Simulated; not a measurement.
# FeTiO3, PBE: a self-consistent calculation at fixed positions

Program: an electronic-structure code (development build), plane waves with its own PAW datasets. The cell is a known structure type with other elements put in, at an estimated volume. It was generated, and needn't be a real material.

## Input

Lengths are in Å, energies in eV and positions fractional. Keys for the starting density, mixing and convergence are left out.

```yaml
crystal:
  lattice:
    - [3.51202486, 0.0, 0.0]
    - [0.0, 3.51202486, 0.0]
    - [0.0, 0.0, 3.51202486]
  atoms:
    - { symbol: Fe, position: [0.0, 0.0, 0.0], spin: 4, spin_axis: [0.0, 0.0, 1.0] }
    - { symbol: Ti, position: [0.5, 0.5, 0.5], spin: -1, spin_axis: [0.0, 0.0, 1.0] }
    - { symbol: O, position: [0.5, 0.5, 0.0] }
    - { symbol: O, position: [0.0, 0.5, 0.5] }
    - { symbol: O, position: [0.5, 0.0, 0.5] }
kpoints:
  mp_grid: { grid: [5, 5, 5], shift: [0.5, 0.5, 0.5] }
magnetization:
  noncollinear: true
  spin_orbit: false
scf:
  occupations: { method: fermi_dirac }
hamiltonian:
  pseudopotentials: { kind: paw }
  xc: pbe
basis:
  ecutwfc: 420
```

## Result

- Free energy: -8680.8594 eV per cell, -1736.1719 eV per atom (its zero depends on the PAW datasets)
- Energy extrapolated to zero smearing: -8680.8138 eV per cell
- Valence electrons: 46
- k-points at the start of the run: 10
- Spin: spinor wavefunctions
- Total spin moment of the cell: about (0.0, 0.0, 4.0) μB

Electrons near each atom are the smooth valence density's integral over a sphere (radii in Å: Fe 1.40, Ti 1.40, O 0.95). The spheres may overlap, only waves up to 11 Å⁻¹ are summed, and the values aren't ionic charges. The spin moments are the program's own, under a smooth weight round each atom that overlaps its neighbours', so an atom can show some of a neighbour's spin and they needn't add up to the total.

| Atom | Electrons | Spin moment (x, y, z), μB |
|---|---|---|
| Fe 1 | 14.87 | 0.00, 0.00, 3.38 |
| Ti 2 | 14.81 | 0.00, 0.00, 0.05 |
| O 3 | 5.94 | 0.00, 0.00, 0.18 |
| O 4 | 5.94 | 0.00, 0.00, 0.18 |
| O 5 | 5.94 | 0.00, 0.00, 0.18 |

Long-wave Fourier components of the smooth valence density, as the integral over the cell of the density times exp(-iG·r), in electrons:

| h k l | d, Å | Re | Im |
|---|---|---|---|
| 0 0 1 | 3.512 | -0.83 | 0.00 |
| 0 1 0 | 3.512 | -0.83 | 0.00 |
| 1 0 0 | 3.512 | -0.83 | 0.00 |
| 0 1 1 | 2.483 | 12.3 | 0.00 |
| 0 1 -1 | 2.483 | 12.3 | 0.00 |
| 1 0 1 | 2.483 | 12.3 | 0.00 |
| 1 0 -1 | 2.483 | 12.3 | 0.00 |
| 1 1 0 | 2.483 | 12.3 | 0.00 |
| 1 -1 0 | 2.483 | 12.3 | 0.00 |
| 1 1 1 | 2.028 | 13.1 | 0.00 |
| 1 1 -1 | 2.028 | 13.1 | 0.00 |
| 1 -1 1 | 2.028 | 13.1 | 0.00 |
| 1 -1 -1 | 2.028 | 13.1 | 0.00 |
| 0 0 2 | 1.756 | 19.1 | 0.00 |

This state isn't known to be the ground state.
